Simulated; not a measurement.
# CsF6Nb, PBE: a self-consistent calculation at fixed positions

Program: an electronic-structure code (development build), plane waves with its own PAW datasets. The cell is a slab in vacuum. It was generated, and needn't be a real material.

## Input

Lengths are in Å, energies in eV and positions fractional. Keys for the starting density, mixing and convergence are left out.

```yaml
crystal:
  lattice:
    - [5.234805, 0.0, 0.0]
    - [0.424001, -5.315859, 0.0]
    - [0.0, 0.0, 13.487205]
  atoms:
    - { symbol: Cs, position: [0.053239, 0.897368, 0.255902] }
    - { symbol: F, position: [0.880509, 0.424052, 0.37465] }
    - { symbol: F, position: [0.723796, 0.169171, 0.093404] }
    - { symbol: F, position: [0.49042, 0.16769, 0.339356] }
    - { symbol: F, position: [0.239296, 0.36747, 0.13291] }
    - { symbol: F, position: [0.296269, 0.801528, 0.023676] }
    - { symbol: F, position: [0.622547, 0.612105, 0.166307] }
    - { symbol: Nb, position: [0.528353, 0.473648, 0.047483] }
kpoints:
  mp_grid: { grid: [4, 4, 1], shift: [0.0, 0.5, 0.0] }
magnetization:
  spin_polarized: false
scf:
  occupations: { method: fermi_dirac }
  lower_state_search: "off"
hamiltonian:
  pseudopotentials: { kind: paw }
  xc: pbe
basis:
  ecutwfc: 420
```

## Result

- Free energy: -15071.7806 eV per cell, -1883.9726 eV per atom (its zero depends on the PAW datasets)
- Energy extrapolated to zero smearing: -15071.5674 eV per cell
- Valence electrons: 64
- k-points at the start of the run: 8
- Spin: not polarised

Electrons near each atom are the smooth valence density's integral over a sphere (radii in Å: Cs 1.40, F 0.96, Nb 1.40). The spheres may overlap, only waves up to 11 Å⁻¹ are summed, and the values aren't ionic charges.

| Atom | Electrons |
|---|---|
| Cs 1 | 6.68 |
| F 2 | 6.44 |
| F 3 | 6.67 |
| F 4 | 6.46 |
| F 5 | 6.63 |
| F 6 | 6.64 |
| F 7 | 6.69 |
| Nb 8 | 11.57 |

Long-wave Fourier components of the smooth valence density, as its integral over the cell times exp(-iG·r), in electrons:

| h k l | d, Å | Re | Im |
|---|---|---|---|
| 0 0 1 | 13.487 | 23.3 | -39.1 |
| 0 0 2 | 6.744 | 4.05 | -13.5 |
| 0 1 0 | 5.316 | -11.4 | -6.88 |
| 1 0 0 | 5.218 | -12.9 | 1.92 |
| 0 1 1 | 4.946 | -13.5 | 8.89 |
| 0 1 -1 | 4.946 | -1.14 | -1.17 |
| 1 0 1 | 4.867 | -10.5 | -0.21 |
| 1 0 -1 | 4.867 | -16.7 | -8.39 |
| 0 0 3 | 4.496 | 10.1 | -19.9 |
| 0 1 2 | 4.175 | -4.03 | 7.53 |
| 0 1 -2 | 4.175 | -8.72 | -6.97 |
| 1 0 2 | 4.127 | -10.3 | 7.02 |
| 1 0 -2 | 4.127 | -7.30 | -10.8 |
| 1 1 0 | 3.881 | 12.8 | -1.32 |

This state isn't known to be the ground state.
